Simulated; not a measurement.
# I2C6N2H4, r2SCAN: a self-consistent calculation at fixed positions

Program: an electronic-structure code (development build), plane waves with its own PAW datasets. The cell is disordered. It was generated, and needn't be a real material.

## Input

Lengths are in Å, energies in eV and positions fractional. Keys for the starting density, mixing and convergence are left out.

```yaml
crystal:
  lattice:
    - [5.682931, 0.347593, -0.070613]
    - [0.095112, 5.75704, 0.288881]
    - [0.18696, 0.275397, 6.809948]
  atoms:
    - { symbol: I, position: [0.262587, 0.784673, 0.503111] }
    - { symbol: I, position: [0.759468, 0.92999, 0.22325] }
    - { symbol: C, position: [0.453293, 0.577384, 0.105089] }
    - { symbol: C, position: [0.457523, 0.304622, 0.410519] }
    - { symbol: "N", position: [0.749117, 0.43748, 0.782185] }
    - { symbol: "N", position: [0.21496, 0.056939, 0.047916] }
    - { symbol: C, position: [0.304745, 0.39092, 0.821423] }
    - { symbol: C, position: [0.588187, 0.070368, 0.720163] }
    - { symbol: H, position: [0.926972, 0.793085, 0.884431] }
    - { symbol: H, position: [0.75664, 0.36107, 0.080759] }
    - { symbol: C, position: [0.079236, 0.420112, 0.191227] }
    - { symbol: C, position: [0.047972, 0.306463, 0.548109] }
    - { symbol: H, position: [0.710046, 0.751057, 0.609702] }
    - { symbol: H, position: [0.376242, 0.822859, 0.866932] }
kpoints:
  mp_grid: { grid: [3, 3, 3], shift: [0.5, 0.0, 0.0] }
magnetization:
  spin_polarized: false
scf:
  occupations: { method: fermi_dirac }
  lower_state_search: "off"
hamiltonian:
  pseudopotentials: { kind: paw }
  xc: r2scan
basis:
  ecutwfc: 500
```

## Result

- Free energy: -17346.7334 eV per cell, -1239.0524 eV per atom (its zero depends on the PAW datasets)
- Energy extrapolated to zero smearing: -17346.5831 eV per cell
- Valence electrons: 72
- k-points at the start of the run: 14
- Spin: not polarised

Electrons near each atom are the smooth valence density's integral over a sphere (radii in Å: I 1.40, C 1.06, N 1.02, H 0.66). The spheres may overlap, only waves up to 11 Å⁻¹ are summed, and the values aren't ionic charges.

| Atom | Electrons |
|---|---|
| I 1 | 14.86 |
| I 2 | 14.84 |
| C 3 | 2.90 |
| C 4 | 2.88 |
| N 5 | 4.11 |
| N 6 | 4.12 |
| C 7 | 2.85 |
| C 8 | 2.87 |
| H 9 | 0.39 |
| H 10 | 0.41 |
| C 11 | 2.88 |
| C 12 | 2.86 |
| H 13 | 0.40 |
| H 14 | 0.41 |

Long-wave Fourier components of the smooth valence density, as its integral over the cell times exp(-iG·r), in electrons:

| h k l | d, Å | Re | Im |
|---|---|---|---|
| 0 0 1 | 6.790 | -7.17 | -9.62 |
| 0 1 0 | 5.725 | 8.50 | 8.77 |
| 1 0 0 | 5.677 | -3.55 | -4.19 |
| 0 1 1 | 4.584 | 5.81 | -19.7 |
| 1 0 1 | 4.378 | 7.57 | 8.00 |
| 1 0 -1 | 4.333 | -5.97 | 13.5 |
| 0 1 -1 | 4.195 | -6.75 | 2.35 |
| 1 1 0 | 4.192 | 4.24 | 4.70 |
| 1 -1 0 | 3.887 | -4.08 | 7.92 |
| 1 1 1 | 3.691 | 1.48 | 4.42 |
| 1 1 -1 | 3.455 | -18.5 | -2.74 |
| 1 -1 -1 | 3.454 | 2.07 | 8.96 |
| 0 0 2 | 3.395 | -1.21 | -6.73 |
| 1 -1 1 | 3.298 | 24.5 | -6.81 |

This state isn't known to be the ground state.
